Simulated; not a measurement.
# Pb2Ni3S2Se, PBEsol with spin-orbit coupling: a self-consistent calculation at fixed positions

Program: an electronic-structure code (development build), plane waves with its own PAW datasets. The cell is a crystal's, with a point defect. It was generated, and needn't be a real material.

## Input

Lengths are in Å, energies in eV and positions fractional. Keys for the starting density, mixing and convergence are left out.

```yaml
crystal:
  lattice:
    - [2.919499, -1.640128, -4.779561]
    - [0.045195, 3.327686, -4.76865]
    - [2.850413, 1.652428, 4.732905]
  atoms:
    - { symbol: Pb, position: [0.029621, 0.975242, 0.019667] }
    - { symbol: Pb, position: [0.481438, 0.53047, 0.500036] }
    - { symbol: Ni, position: [0.473671, 0.012798, 0.523869], spin: 2, spin_axis: [0.49428, 0.28654, 0.82072] }
    - { symbol: Ni, position: [0.983683, 0.485003, 0.49177], spin: 2, spin_axis: [0.49428, 0.28654, 0.82072] }
    - { symbol: Ni, position: [0.007723, 0.035446, 0.521333], spin: 2, spin_axis: [0.49428, 0.28654, 0.82072] }
    - { symbol: S, position: [0.250259, 0.335211, 0.883602] }
    - { symbol: S, position: [0.705956, 0.725416, 0.165996] }
    - { symbol: Se, position: [0.601101, 0.443435, 0.146207] }
kpoints:
  mp_grid: { grid: [4, 4, 4], shift: [0.5, 0.5, 0.5] }
magnetization:
  noncollinear: true
  spin_orbit: true
scf:
  occupations: { method: cold, width: 0.0602 }
hamiltonian:
  pseudopotentials: { kind: paw_fr }
  xc: pbesol
basis:
  ecutwfc: 420
```

## Result

- Free energy: -48189.0741 eV per cell, -6023.6343 eV per atom (its zero depends on the PAW datasets)
- Energy extrapolated to zero smearing: -48189.0745 eV per cell
- Valence electrons: 110
- k-points at the start of the run: 64
- Spin: spinor wavefunctions, with every site's spin moment under 0.01 μB

Electrons near each atom are the smooth valence density's integral over a sphere (radii in Å: Pb 1.40, Ni 1.38, S 1.32, Se 1.40). The spheres may overlap, only waves up to 11 Å⁻¹ are summed, and the values aren't ionic charges.

| Atom | Electrons |
|---|---|
| Pb 1 | 12.13 |
| Pb 2 | 12.37 |
| Ni 3 | 17.55 |
| Ni 4 | 18.01 |
| Ni 5 | 17.56 |
| S 6 | 5.74 |
| S 7 | 5.73 |
| Se 8 | 16.55 |

Long-wave Fourier components of the smooth valence density, as its integral over the cell times exp(-iG·r), in electrons:

| h k l | d, Å | Re | Im |
|---|---|---|---|
| 1 1 -1 | 4.760 | 24.5 | 17.8 |
| 1 0 0 | 4.720 | 4.03 | 2.79 |
| 0 1 0 | 4.704 | 0.29 | -6.77 |
| 0 0 1 | 4.695 | -34.1 | -9.02 |
| 1 1 0 | 4.127 | 9.35 | -12.7 |
| 1 0 -1 | 4.072 | -15.0 | -2.19 |
| 0 1 -1 | 4.064 | -7.25 | -10.1 |
| 2 1 -1 | 2.918 | -3.94 | 1.38 |
| 1 2 -1 | 2.907 | 0.69 | -5.82 |
| 1 0 1 | 2.885 | 4.04 | 9.71 |
| 1 1 -2 | 2.883 | 4.78 | 6.07 |
| 0 1 1 | 2.880 | -4.76 | 13.3 |
| 1 -1 0 | 2.870 | 10.4 | -8.66 |
| 2 2 -1 | 2.498 | -26.6 | 1.48 |

This state isn't known to be the ground state.
